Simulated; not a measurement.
# Cr2Au2S4Cs2, r2SCAN: a self-consistent calculation at fixed positions

Program: an electronic-structure code (development build), plane waves with its own PAW datasets. The cell is a known structure type with other elements put in, at an estimated volume. It was generated, and needn't be a real material.

## Input

Lengths are in Å, energies in eV and positions fractional. Keys for the starting density, mixing and convergence are left out.

```yaml
crystal:
  lattice:
    - [6.34944163, 0.0, 0.0]
    - [3.17472082, -6.77786285, 0.0]
    - [0.0, 0.0, -5.82245156]
  atoms:
    - { symbol: Cr, position: [0.75, 0.0, 0.5] }
    - { symbol: Cr, position: [0.25, 0.0, 0.5] }
    - { symbol: Au, position: [0.5, 0.0, 0.0] }
    - { symbol: Au, position: [0.0, 0.0, 0.0] }
    - { symbol: S, position: [0.6087, 0.7826, 0.7119] }
    - { symbol: S, position: [0.8913, 0.2174, 0.7119] }
    - { symbol: S, position: [0.3913, 0.2174, 0.2881] }
    - { symbol: S, position: [0.1087, 0.7826, 0.2881] }
    - { symbol: Cs, position: [0.25, 0.5, 0.7719] }
    - { symbol: Cs, position: [0.75, 0.5, 0.2281] }
kpoints:
  mp_grid: { grid: [3, 3, 3], shift: [0.0, 0.5, 0.5] }
magnetization:
  spin_polarized: false
scf:
  occupations: { method: fermi_dirac }
  lower_state_search: "off"
hamiltonian:
  pseudopotentials: { kind: paw }
  xc: r2scan
basis:
  ecutwfc: 500
```

## Result

- Free energy: -48091.2813 eV per cell, -4809.1281 eV per atom (its zero depends on the PAW datasets)
- Energy extrapolated to zero smearing: -48091.1089 eV per cell
- Valence electrons: 108
- k-points at the start of the run: 8
- Spin: not polarised

Electrons near each atom are the smooth valence density's integral over a sphere (radii in Å: Cr 1.40, Au 1.40, S 1.32, Cs 1.40). The spheres may overlap, only waves up to 11 Å⁻¹ are summed, and the values aren't ionic charges.

| Atom | Electrons |
|---|---|
| Cr 1 | 13.04 |
| Cr 2 | 13.04 |
| Au 3 | 18.09 |
| Au 4 | 18.09 |
| S 5 | 5.49 |
| S 6 | 5.49 |
| S 7 | 5.49 |
| S 8 | 5.49 |
| Cs 9 | 6.70 |
| Cs 10 | 6.70 |

Long-wave Fourier components of the smooth valence density, as its integral over the cell times exp(-iG·r), in electrons:

| h k l | d, Å | Re | Im |
|---|---|---|---|
| 0 1 0 | 6.778 | 50.0 | 0.00 |
| 0 0 1 | 5.822 | 5.55 | 0.00 |
| 0 1 1 | 4.417 | 5.18 | 0.00 |
| 0 1 -1 | 4.417 | 5.18 | 0.00 |
| 1 0 1 | 4.091 | -0.12 | 0.00 |
| 1 0 -1 | 4.091 | 0.12 | 0.00 |
| 1 1 1 | 4.091 | 0.12 | 0.00 |
| 1 1 -1 | 4.091 | -0.12 | 0.00 |
| 0 2 0 | 3.389 | 41.5 | 0.00 |
| 2 1 0 | 3.175 | 23.2 | 0.00 |
| 1 2 1 | 3.112 | 15.8 | 0.00 |
| 1 2 -1 | 3.112 | -15.8 | 0.00 |
| 1 -1 1 | 3.112 | -15.8 | 0.00 |
| 1 -1 -1 | 3.112 | 15.8 | 0.00 |

This state isn't known to be the ground state.
